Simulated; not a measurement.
# MnO3Pb, PBE: a self-consistent calculation at fixed positions

Program: an electronic-structure code (development build), plane waves with its own PAW datasets. The cell is a known structure type with other elements put in, at an estimated volume. It was generated, and needn't be a real material.

## Input

Lengths are in Å, energies in eV and positions fractional. Keys for the starting density, mixing and convergence are left out.

```yaml
crystal:
  lattice:
    - [3.83663748, 0.0, 0.0]
    - [0.0, 3.83663748, 0.0]
    - [0.0, 0.0, 3.83663748]
  atoms:
    - { symbol: Mn, position: [0.0, 0.0, 0.0], spin: 3.0 }
    - { symbol: O, position: [0.5, 0.0, 0.0] }
    - { symbol: O, position: [0.0, 0.5, 0.0] }
    - { symbol: O, position: [0.0, 0.0, 0.5] }
    - { symbol: Pb, position: [0.5, 0.5, 0.5] }
kpoints:
  mp_grid: { grid: [5, 5, 5], shift: [0.5, 0.5, 0.5] }
magnetization:
  spin_polarized: true
scf:
  occupations: { method: fermi_dirac, width: 0.0601 }
hamiltonian:
  pseudopotentials: { kind: paw }
  xc: pbe
basis:
  ecutwfc: 420
```

## Result

- Free energy: -17506.8785 eV per cell, -3501.3757 eV per atom (its zero depends on the PAW datasets)
- Energy extrapolated to zero smearing: -17506.8617 eV per cell
- Valence electrons: 47
- k-points at the start of the run: 10
- Spin: collinear
- Total spin moment of the cell: about 3.0 μB

Electrons near each atom are the smooth valence density's integral over a sphere (radii in Å: Mn 1.40, O 0.95, Pb 1.40). The spheres may overlap, only waves up to 11 Å⁻¹ are summed, and the values aren't ionic charges. The spin moments are the program's own, from other spheres that don't overlap.

| Atom | Electrons | Spin moment, μB |
|---|---|---|
| Mn 1 | 15.64 | 2.47 |
| O 2 | 5.68 | 0.05 |
| O 3 | 5.68 | 0.05 |
| O 4 | 5.68 | 0.05 |
| Pb 5 | 11.82 | -0.01 |

Long-wave Fourier components of the smooth valence density, as the integral over the cell of the density times exp(-iG·r), in electrons:

| h k l | d, Å | Re | Im |
|---|---|---|---|
| 0 0 1 | 3.837 | 7.41 | 0.00 |
| 0 1 0 | 3.837 | 7.41 | 0.00 |
| 1 0 0 | 3.837 | 7.41 | 0.00 |
| 0 1 1 | 2.713 | 12.1 | 0.00 |
| 0 1 -1 | 2.713 | 12.1 | 0.00 |
| 1 0 1 | 2.713 | 12.1 | 0.00 |
| 1 0 -1 | 2.713 | 12.1 | 0.00 |
| 1 1 0 | 2.713 | 12.1 | 0.00 |
| 1 -1 0 | 2.713 | 12.1 | 0.00 |
| 1 1 1 | 2.215 | -7.20 | 0.00 |
| 1 1 -1 | 2.215 | -7.20 | 0.00 |
| 1 -1 1 | 2.215 | -7.20 | 0.00 |
| 1 -1 -1 | 2.215 | -7.20 | 0.00 |
| 0 0 2 | 1.918 | 19.6 | 0.00 |

This state isn't known to be the ground state.
